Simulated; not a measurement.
# Ag6Sb2, r2SCAN: a self-consistent calculation at fixed positions

Program: an electronic-structure code (development build), plane waves with its own PAW datasets. The cell is strained, with displaced atoms. It was generated, and needn't be a real material.

## Input

Lengths are in Å, energies in eV and positions fractional. Keys for the starting density, mixing and convergence are left out.

```yaml
crystal:
  lattice:
    - [6.003456, -0.055224, 0.133746]
    - [-0.044714, 4.879434, -0.039038]
    - [0.117, -0.042178, 5.188426]
  atoms:
    - { symbol: Ag, position: [0.264913, 0.983452, 0.810779] }
    - { symbol: Ag, position: [0.73246, 0.976134, 0.836705] }
    - { symbol: Ag, position: [0.716776, 0.502457, 0.142869] }
    - { symbol: Ag, position: [0.240434, 0.516085, 0.155137] }
    - { symbol: Sb, position: [0.994446, 0.988703, 0.331154] }
    - { symbol: Sb, position: [0.49517, 0.489235, 0.675265] }
    - { symbol: Ag, position: [0.999321, 0.494053, 0.687497] }
    - { symbol: Ag, position: [0.474211, 0.004265, 0.35822] }
kpoints:
  mp_grid: { grid: [3, 4, 4], shift: [0.5, 0.0, 0.0] }
magnetization:
  spin_polarized: false
scf:
  occupations: { method: gaussian, width: 0.2404 }
  lower_state_search: "off"
hamiltonian:
  pseudopotentials: { kind: paw }
  xc: r2scan
basis:
  ecutwfc: 500
```

## Result

- Free energy: -58621.1570 eV per cell, -7327.6446 eV per atom (its zero depends on the PAW datasets)
- Energy extrapolated to zero smearing: -58621.1345 eV per cell
- Valence electrons: 144
- k-points at the start of the run: 26
- Spin: not polarised

Electrons near each atom are the smooth valence density's integral over a sphere (radii in Å: Ag 1.40, Sb 1.40). The spheres may overlap, only waves up to 11 Å⁻¹ are summed, and the values aren't ionic charges.

| Atom | Electrons |
|---|---|
| Ag 1 | 18.15 |
| Ag 2 | 18.09 |
| Ag 3 | 18.09 |
| Ag 4 | 18.09 |
| Sb 5 | 13.11 |
| Sb 6 | 13.19 |
| Ag 7 | 18.07 |
| Ag 8 | 18.13 |

Long-wave Fourier components of the smooth valence density, as its integral over the cell times exp(-iG·r), in electrons:

| h k l | d, Å | Re | Im |
|---|---|---|---|
| 1 0 0 | 5.998 | -5.72 | -2.97 |
| 0 0 1 | 5.184 | 5.92 | 5.46 |
| 0 1 0 | 4.878 | -0.17 | 4.95 |
| 1 0 1 | 4.012 | -0.75 | 9.43 |
| 1 0 -1 | 3.838 | 1.47 | -0.82 |
| 1 -1 0 | 3.818 | -9.24 | -2.58 |
| 1 1 0 | 3.752 | -8.25 | -0.66 |
| 0 1 -1 | 3.580 | -7.70 | -2.81 |
| 0 1 1 | 3.526 | -8.40 | 8.73 |
| 1 -1 1 | 3.136 | 3.49 | -1.41 |
| 1 1 1 | 3.063 | 5.87 | -5.45 |
| 1 1 -1 | 3.017 | 3.34 | 8.21 |
| 1 -1 -1 | 3.017 | 5.08 | 7.20 |
| 2 0 0 | 2.999 | -6.55 | -1.75 |

This state isn't known to be the ground state.
